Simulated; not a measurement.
# ZnCa2N2, r2SCAN: a self-consistent calculation at fixed positions

Program: an electronic-structure code (development build), plane waves with its own PAW datasets. The cell is strained, with displaced atoms. It was generated, and needn't be a real material.

## Input

Lengths are in Å, energies in eV and positions fractional. Keys for the starting density, mixing and convergence are left out.

```yaml
crystal:
  lattice:
    - [0.04082, 3.605278, 0.073347]
    - [3.644698, 0.04082, 0.025323]
    - [1.798034, 1.693504, -6.160398]
  atoms:
    - { symbol: Zn, position: [0.003968, 0.984209, 0.982329] }
    - { symbol: Ca, position: [0.321084, 0.339274, 0.322753] }
    - { symbol: Ca, position: [0.681565, 0.694509, 0.662698] }
    - { symbol: "N", position: [0.106569, 0.118498, 0.726516] }
    - { symbol: "N", position: [0.834777, 0.858351, 0.300126] }
kpoints:
  mp_grid: { grid: [5, 5, 3], shift: [0.0, 0.5, 0.5] }
magnetization:
  spin_polarized: false
scf:
  occupations: { method: gaussian, width: 0.0128 }
  lower_state_search: "off"
hamiltonian:
  pseudopotentials: { kind: paw }
  xc: r2scan
basis:
  ecutwfc: 500
```

## Result

- Free energy: -7742.0115 eV per cell, -1548.4023 eV per atom (its zero depends on the PAW datasets)
- Energy extrapolated to zero smearing: -7742.0115 eV per cell
- Valence electrons: 42
- k-points at the start of the run: 38
- Spin: not polarised

Electrons near each atom are the smooth valence density's integral over a sphere (radii in Å: Zn 1.40, Ca 1.40, N 1.02). The spheres may overlap, only waves up to 11 Å⁻¹ are summed, and the values aren't ionic charges.

| Atom | Electrons |
|---|---|
| Zn 1 | 12.46 |
| Ca 2 | 8.52 |
| Ca 3 | 8.65 |
| N 4 | 5.06 |
| N 5 | 4.79 |

Long-wave Fourier components of the smooth valence density, as the integral over the cell of the density times exp(-iG·r), in electrons:

| h k l | d, Å | Re | Im |
|---|---|---|---|
| 0 0 1 | 6.205 | 0.41 | 0.99 |
| 0 1 0 | 3.509 | 8.99 | 1.92 |
| 1 0 0 | 3.498 | 8.88 | 0.81 |
| 0 1 1 | 3.483 | 6.02 | 2.26 |
| 1 0 1 | 3.422 | 6.19 | 0.94 |
| 0 0 2 | 3.103 | -4.55 | 2.47 |
| 1 0 -1 | 2.773 | 12.9 | -3.21 |
| 0 1 -1 | 2.753 | 12.8 | -2.58 |
| 0 1 2 | 2.716 | 11.8 | 2.93 |
| 1 0 2 | 2.663 | 11.9 | 2.29 |
| 1 1 1 | 2.591 | 23.1 | 1.80 |
| 1 -1 0 | 2.534 | 22.9 | 0.65 |
| 1 1 0 | 2.424 | 0.99 | 0.99 |
| 1 -1 -1 | 2.362 | 1.10 | -2.26 |

This state isn't known to be the ground state.
